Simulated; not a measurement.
# PbNiF6, a composed functional: a self-consistent calculation at fixed positions

Program: an electronic-structure code (development build), plane waves with its own PAW datasets. The cell is strained, with displaced atoms. It was generated, and needn't be a real material.

## Input

Lengths are in Å, energies in eV and positions fractional. Keys for the starting density, mixing and convergence are left out.

```yaml
crystal:
  lattice:
    - [2.63301, 4.545065, 0.119681]
    - [-2.826581, 4.656823, 0.029917]
    - [0.144926, -2.989929, 4.766158]
  atoms:
    - { symbol: Pb, position: [0.488855, 0.482988, 0.507529] }
    - { symbol: Ni, position: [0.000604, 0.998143, 0.006115] }
    - { symbol: F, position: [0.224026, 0.626615, 0.765034] }
    - { symbol: F, position: [0.92181, 0.233628, 0.757711] }
    - { symbol: F, position: [0.616068, 0.891463, 0.764643] }
    - { symbol: F, position: [0.764989, 0.395419, 0.241845] }
    - { symbol: F, position: [0.120094, 0.751631, 0.254044] }
    - { symbol: F, position: [0.387965, 0.09066, 0.249714] }
kpoints:
  mp_grid: { grid: [4, 4, 4], shift: [0.0, 0.0, 0.0] }
magnetization:
  spin_polarized: false
scf:
  occupations: { method: fermi_dirac }
  lower_state_search: "off"
hamiltonian:
  pseudopotentials: { kind: paw }
  xc: { exchange: r2scan, correlation: pbe }
basis:
  ecutwfc: 500
```

## Result

- Free energy: -22620.0090 eV per cell, -2827.5011 eV per atom (its zero depends on the PAW datasets)
- Energy extrapolated to zero smearing: -22619.9265 eV per cell
- Valence electrons: 74
- k-points at the start of the run: 36
- Spin: not polarised

Electrons near each atom are the smooth valence density's integral over a sphere (radii in Å: Pb 1.40, Ni 1.38, F 0.96). The spheres may overlap, only waves up to 11 Å⁻¹ are summed, and the values aren't ionic charges.

| Atom | Electrons |
|---|---|
| Pb 1 | 11.81 |
| Ni 2 | 17.25 |
| F 3 | 6.73 |
| F 4 | 6.67 |
| F 5 | 6.68 |
| F 6 | 6.68 |
| F 7 | 6.69 |
| F 8 | 6.70 |

Long-wave Fourier components of the smooth valence density, as its integral over the cell times exp(-iG·r), in electrons:

| h k l | d, Å | Re | Im |
|---|---|---|---|
| 0 0 1 | 4.812 | 7.01 | -0.17 |
| 0 1 0 | 4.521 | 7.02 | 0.40 |
| 1 0 0 | 4.447 | 7.75 | -1.87 |
| 1 1 -1 | 4.338 | 7.41 | -1.02 |
| 0 1 -1 | 4.009 | 26.7 | 1.51 |
| 1 1 0 | 3.937 | 26.0 | 0.26 |
| 1 0 -1 | 3.805 | 26.2 | 0.45 |
| 1 0 1 | 2.906 | 17.5 | 1.22 |
| 0 1 1 | 2.863 | 17.3 | 0.81 |
| 1 1 -2 | 2.794 | 18.5 | 4.39 |
| 1 -1 0 | 2.727 | 3.91 | -0.11 |
| 1 2 -1 | 2.721 | 3.19 | 2.37 |
| 2 1 -1 | 2.624 | 5.35 | 2.23 |
| 0 1 -2 | 2.485 | 6.28 | -1.54 |

This state isn't known to be the ground state.
